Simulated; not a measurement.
# RhLiO2, PBE0: a self-consistent calculation at fixed positions

Program: an electronic-structure code (development build), plane waves with its own PAW datasets. The cell is strained, with displaced atoms. It was generated, and needn't be a real material.

## Input

Lengths are in Å, energies in eV and positions fractional. Keys for the starting density, mixing and convergence are left out.

```yaml
crystal:
  lattice:
    - [3.031239, -0.005338, -0.016361]
    - [-1.520242, 2.557545, -0.037989]
    - [-1.542984, 0.770149, 4.783579]
  atoms:
    - { symbol: Rh, position: [0.005291, 0.987062, 0.015414], spin: 1.0 }
    - { symbol: Li, position: [0.505581, 0.504005, 0.510006], spin: 0.0 }
    - { symbol: O, position: [0.281324, 0.752081, 0.746708], spin: 0.0 }
    - { symbol: O, position: [0.728329, 0.258643, 0.259159], spin: 0.0 }
kpoints:
  mp_grid: { grid: [4, 4, 2], shift: [0, 0, 0] }
magnetization:
  spin_polarized: true
scf:
  occupations: { method: gaussian, width: 0.0151 }
hamiltonian:
  pseudopotentials: { kind: paw }
  xc: pbe0
basis:
  ecutwfc: 420
```

## Result

The hybrid ran on the mesh above. Its free energy and density were then corrected to a 7×7×4 mesh, by adding the change that a PBE run showed between the two meshes.

- Free energy: -7743.5736 eV per cell, -1935.8934 eV per atom (its zero depends on the PAW datasets)
- Valence electrons: 32
- k-points at the start of the run: 20
- Spin: collinear, with every site's spin moment under 0.01 μB

Electrons near each atom are the smooth valence density's integral over a sphere (radii in Å: Rh 1.40, Li 1.40, O 0.95). The spheres may overlap, only waves up to 11 Å⁻¹ are summed, and the values aren't ionic charges.

| Atom | Electrons |
|---|---|
| Rh 1 | 16.42 |
| Li 2 | 3.48 |
| O 3 | 5.67 |
| O 4 | 5.71 |

Long-wave Fourier components of the smooth valence density, as the integral over the cell of the density times exp(-iG·r), in electrons:

| h k l | d, Å | Re | Im |
|---|---|---|---|
| 0 0 1 | 4.788 | 11.0 | -1.15 |
| 1 -1 -1 | 2.565 | 9.25 | -0.21 |
| 1 0 0 | 2.548 | 6.10 | -0.21 |
| 0 1 0 | 2.530 | 7.14 | 0.78 |
| 1 0 -1 | 2.468 | 2.96 | 0.71 |
| 1 -1 0 | 2.461 | 2.87 | -1.05 |
| 0 0 2 | 2.394 | 2.64 | -1.61 |
| 0 1 1 | 2.380 | 2.71 | 0.11 |
| 0 1 -1 | 2.117 | 15.1 | 1.26 |
| 1 -1 -2 | 2.103 | 14.8 | 1.00 |
| 1 0 1 | 2.080 | 14.8 | -1.38 |
| 1 0 -2 | 1.956 | 6.42 | 0.92 |
| 1 -1 1 | 1.941 | 3.99 | -1.23 |
| 0 1 2 | 1.876 | 5.17 | -0.50 |

This state isn't known to be the ground state.
